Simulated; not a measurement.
# Pb2Cd2, a composed functional: a self-consistent calculation at fixed positions

Program: an electronic-structure code (development build), plane waves with its own PAW datasets. The cell is a known structure type with other elements put in, at an estimated volume. It was generated, and needn't be a real material.

## Input

Lengths are in Å, energies in eV and positions fractional. Keys for the starting density, mixing and convergence are left out.

```yaml
crystal:
  lattice:
    - [0.0, 4.534767, 0.0]
    - [4.534767, 0.0, 0.0]
    - [2.267383, 2.267383, -5.208198]
  atoms:
    - { symbol: Pb, position: [0.5, 0.5, 0.0] }
    - { symbol: Pb, position: [0.25, 0.75, 0.5] }
    - { symbol: Cd, position: [0.0, 0.0, 0.0] }
    - { symbol: Cd, position: [0.75, 0.25, 0.5] }
kpoints:
  mp_grid: { grid: [3, 3, 2], shift: [0, 0, 0] }
magnetization:
  spin_polarized: false
scf:
  occupations: { method: fermi_dirac, width: 0.0154 }
hamiltonian:
  pseudopotentials: { kind: paw }
  xc:
    exchange: pbe
    correlation: pbe
    exx: { coeff: 0.46, omega: 0.212 }
basis:
  ecutwfc: 420
```

## Result

The hybrid ran on the mesh above. Its free energy and density were then corrected to a 4×4×4 mesh, by adding the change that a PBE run showed between the two meshes.

- Free energy: -40348.6363 eV per cell, -10087.1591 eV per atom (its zero depends on the PAW datasets)
- Valence electrons: 68
- k-points at the start of the run: 8
- Spin: not polarised

Electrons near each atom are the smooth valence density's integral over a sphere (radii in Å: Pb 1.40, Cd 1.40). The spheres may overlap, only waves up to 11 Å⁻¹ are summed, and the values aren't ionic charges.

| Atom | Electrons |
|---|---|
| Pb 1 | 11.98 |
| Pb 2 | 11.98 |
| Cd 3 | 18.62 |
| Cd 4 | 18.62 |

Long-wave Fourier components of the smooth valence density, as its integral over the cell times exp(-iG·r), in electrons:

| h k l | d, Å | Re | Im |
|---|---|---|---|
| 0 1 1 | 4.158 | 6.18 | 6.18 |
| 1 0 1 | 4.158 | 6.18 | -6.18 |
| 0 1 0 | 4.158 | 6.18 | -6.18 |
| 1 0 0 | 4.158 | 6.18 | 6.18 |
| 0 1 2 | 2.757 | 5.84 | -5.84 |
| 0 1 -1 | 2.757 | 5.86 | 5.86 |
| 1 0 2 | 2.757 | 5.84 | 5.84 |
| 1 0 -1 | 2.757 | 5.86 | -5.86 |
| 1 -1 1 | 2.731 | 38.6 | 0.00 |
| 1 -1 -1 | 2.731 | 38.6 | 0.00 |
| 1 1 0 | 2.731 | 38.6 | 0.00 |
| 1 1 2 | 2.731 | 38.6 | 0.00 |
| 0 0 2 | 2.604 | 37.0 | 0.00 |
| 0 2 1 | 2.267 | 31.8 | 0.00 |

This state isn't known to be the ground state.
